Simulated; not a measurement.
# Ni4Si4, PBE: a self-consistent calculation at fixed positions

Program: an electronic-structure code (development build), plane waves with its own PAW datasets. The cell matches entry 1532040 of the Crystallography Open Database, at 1.046 times its volume per atom.

## Input

Lengths are in Å, energies in eV and positions fractional. Keys for the starting density, mixing and convergence are left out.

```yaml
crystal:
  lattice:
    - [5.252449, 0.0, 0.0]
    - [0.0, 3.381837, 0.0]
    - [0.0, 0.0, 5.69313]
  atoms:
    - { symbol: Ni, position: [0.00785, 0.25, 0.18731] }
    - { symbol: Ni, position: [0.49215, 0.75, 0.68731] }
    - { symbol: Ni, position: [0.50785, 0.25, 0.31269] }
    - { symbol: Ni, position: [0.99215, 0.75, 0.81269] }
    - { symbol: Si, position: [0.32152, 0.75, 0.08166] }
    - { symbol: Si, position: [0.17848, 0.25, 0.58166] }
    - { symbol: Si, position: [0.82152, 0.75, 0.41834] }
    - { symbol: Si, position: [0.67848, 0.25, 0.91834] }
kpoints:
  mp_grid: { grid: [4, 5, 3], shift: [0.5, 0.5, 0.5] }
magnetization:
  spin_polarized: false
scf:
  occupations: { method: fermi_dirac }
  lower_state_search: "off"
hamiltonian:
  pseudopotentials: { kind: paw }
  xc: pbe
basis:
  ecutwfc: 420
```

## Result

- Free energy: -25906.0794 eV per cell, -3238.2599 eV per atom (its zero depends on the PAW datasets)
- Energy extrapolated to zero smearing: -25906.0396 eV per cell
- Valence electrons: 88
- k-points at the start of the run: 12
- Spin: not polarised

Electrons near each atom are the smooth valence density's integral over a sphere (radii in Å: Ni 1.38, Si 1.40). The spheres may overlap, only waves up to 11 Å⁻¹ are summed, and the values aren't ionic charges.

| Atom | Electrons |
|---|---|
| Ni 1 | 18.10 |
| Ni 2 | 18.10 |
| Ni 3 | 18.10 |
| Ni 4 | 18.10 |
| Si 5 | 3.60 |
| Si 6 | 3.60 |
| Si 7 | 3.60 |
| Si 8 | 3.60 |

Long-wave Fourier components of the smooth valence density, as its integral over the cell times exp(-iG·r), in electrons:

| h k l | d, Å | Re | Im |
|---|---|---|---|
| 1 0 1 | 3.860 | 20.3 | 0.00 |
| 1 0 -1 | 3.860 | 20.3 | 0.00 |
| 0 1 1 | 2.908 | -47.7 | 0.00 |
| 0 1 -1 | 2.908 | 47.7 | 0.00 |
| 0 0 2 | 2.847 | -35.6 | 0.00 |
| 2 0 0 | 2.626 | 48.9 | 0.00 |
| 1 1 1 | 2.544 | 0.83 | 0.00 |
| 1 1 -1 | 2.544 | 0.83 | 0.00 |
| 1 -1 1 | 2.544 | -0.83 | 0.00 |
| 1 -1 -1 | 2.544 | -0.83 | 0.00 |
| 1 0 2 | 2.503 | -3.25 | 0.00 |
| 1 0 -2 | 2.503 | 3.25 | 0.00 |
| 2 0 1 | 2.385 | -3.68 | 0.00 |
| 2 0 -1 | 2.385 | 3.68 | 0.00 |

This state isn't known to be the ground state.
